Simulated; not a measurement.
# Bi2O2I2, PBE: a self-consistent calculation at fixed positions

Program: an electronic-structure code (development build), plane waves with its own PAW datasets. The cell is disordered. It was generated, and needn't be a real material.

## Input

Lengths are in Å, energies in eV and positions fractional. Keys for the starting density, mixing and convergence are left out.

```yaml
crystal:
  lattice:
    - [5.575805, -0.044146, 0.258045]
    - [-0.230041, 5.296649, 0.101991]
    - [0.118968, 0.475078, 5.267235]
  atoms:
    - { symbol: Bi, position: [0.875676, 0.535403, 0.629796] }
    - { symbol: Bi, position: [0.377335, 0.823198, 0.718079] }
    - { symbol: O, position: [0.200315, 0.847042, 0.249521] }
    - { symbol: O, position: [0.826695, 0.044991, 0.591511] }
    - { symbol: I, position: [0.155403, 0.345625, 0.128835] }
    - { symbol: I, position: [0.741052, 0.904166, 0.140059] }
kpoints:
  mp_grid: { grid: [3, 4, 4], shift: [0.0, 0.5, 0.0] }
magnetization:
  spin_polarized: false
scf:
  occupations: { method: gaussian, width: 0.0616 }
  lower_state_search: "off"
hamiltonian:
  pseudopotentials: { kind: paw }
  xc: pbe
basis:
  ecutwfc: 420
```

## Result

- Free energy: -40947.4656 eV per cell, -6824.5776 eV per atom (its zero depends on the PAW datasets)
- Energy extrapolated to zero smearing: -40947.4612 eV per cell
- Valence electrons: 76
- k-points at the start of the run: 24
- Spin: not polarised

Electrons near each atom are the smooth valence density's integral over a sphere (radii in Å: Bi 1.40, O 0.95, I 1.40). The spheres may overlap, only waves up to 11 Å⁻¹ are summed, and the values aren't ionic charges.

| Atom | Electrons |
|---|---|
| Bi 1 | 12.57 |
| Bi 2 | 12.57 |
| O 3 | 5.36 |
| O 4 | 5.39 |
| I 5 | 14.99 |
| I 6 | 14.96 |

Long-wave Fourier components of the smooth valence density, as its integral over the cell times exp(-iG·r), in electrons:

| h k l | d, Å | Re | Im |
|---|---|---|---|
| 1 0 0 | 5.560 | 11.4 | 2.15 |
| 0 1 0 | 5.263 | 5.86 | 12.4 |
| 0 0 1 | 5.245 | 3.63 | -3.47 |
| 1 0 1 | 3.964 | -4.68 | -13.0 |
| 0 1 1 | 3.942 | -4.08 | -10.3 |
| 1 -1 0 | 3.938 | -5.84 | 17.8 |
| 1 1 0 | 3.716 | -16.0 | -2.51 |
| 1 0 -1 | 3.682 | 2.46 | 0.03 |
| 0 1 -1 | 3.523 | 9.45 | 1.03 |
| 1 1 1 | 3.234 | 4.54 | 14.8 |
| 1 -1 -1 | 3.198 | -0.28 | 27.7 |
| 1 -1 1 | 3.103 | 19.8 | -1.55 |
| 1 1 -1 | 2.864 | -21.9 | -0.34 |
| 2 0 0 | 2.780 | -18.3 | 5.48 |

This state isn't known to be the ground state.
